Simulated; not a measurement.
# Nd2S2, PBE +U: a self-consistent calculation at fixed positions

Program: an electronic-structure code (development build), plane waves with its own PAW datasets. The cell is a known structure type with other elements put in, at an estimated volume. It was generated, and needn't be a real material.

## Input

Lengths are in Å, energies in eV and positions fractional. Keys for the starting density, mixing and convergence are left out.

```yaml
crystal:
  lattice:
    - [6.09833547, 3.04916774, 3.04916774]
    - [3.04916774, 6.09833547, 3.04916774]
    - [3.04916774, 3.04916774, 6.09833547]
  atoms:
    - { symbol: Nd, position: [0.0, 0.0, 0.0], spin: 4.0 }
    - { symbol: Nd, position: [0.5, 0.5, 0.5], spin: 4.0 }
    - { symbol: S, position: [0.25, 0.25, 0.25] }
    - { symbol: S, position: [0.75, 0.75, 0.75] }
kpoints:
  mp_grid: { grid: [5, 5, 5], shift: [0.0, 0.0, 0.0] }
magnetization:
  spin_polarized: true
scf:
  occupations: { method: fermi_dirac, width: 0.0332 }
hamiltonian:
  pseudopotentials: { kind: paw }
  xc: pbe
  hubbard:
    projectors: all-electron-ortho-atomic
    sites: [{ species: Nd, l: f, u_eff: 2.07 }]
basis:
  ecutwfc: 420
```

## Result

- Free energy: -16473.6368 eV per cell, -4118.4092 eV per atom (its zero depends on the PAW datasets)
- Energy extrapolated to zero smearing: -16473.6281 eV per cell
- Valence electrons: 40
- k-points at the start of the run: 63 (the crystal's symmetry wasn't imposed)
- Spin: collinear
- Total spin moment of the cell: about 7.7 μB

Electrons near each atom are the smooth valence density's integral over a sphere (radii in Å: Nd 1.40, S 1.32). The spheres may overlap, only waves up to 11 Å⁻¹ are summed, and the values aren't ionic charges. The spin moments are the program's own, from other spheres that don't overlap.

| Atom | Electrons | Spin moment, μB |
|---|---|---|
| Nd 1 | 11.54 | 3.62 |
| Nd 2 | 11.54 | 3.62 |
| S 3 | 5.33 | -0.04 |
| S 4 | 5.33 | -0.04 |

Long-wave Fourier components of the smooth valence density, as its integral over the cell times exp(-iG·r), in electrons:

| h k l | d, Å | Re | Im |
|---|---|---|---|
| 2 2 2 | 3.521 | 9.03 | 0.00 |
| 0 1 1 | 3.521 | 9.04 | 0.00 |
| 1 0 1 | 3.521 | 9.04 | 0.00 |
| 1 1 0 | 3.521 | 9.04 | 0.00 |
| 1 1 2 | 3.049 | 19.1 | 0.00 |
| 2 1 1 | 3.049 | 19.1 | 0.00 |
| 1 2 1 | 3.049 | 19.1 | 0.00 |
| 3 2 3 | 2.156 | 10.0 | 0.00 |
| 3 3 2 | 2.156 | 10.0 | 0.00 |
| 2 3 3 | 2.156 | 10.0 | 0.00 |
| 0 1 -1 | 2.156 | 10.0 | 0.00 |
| 1 0 -1 | 2.156 | 10.0 | 0.00 |
| 1 -1 0 | 2.156 | 10.0 | 0.00 |
| 3 3 4 | 1.839 | 4.45 | 0.00 |

This state isn't known to be the ground state. An open f shell has many self-consistent states, and a run often ends in a higher one.
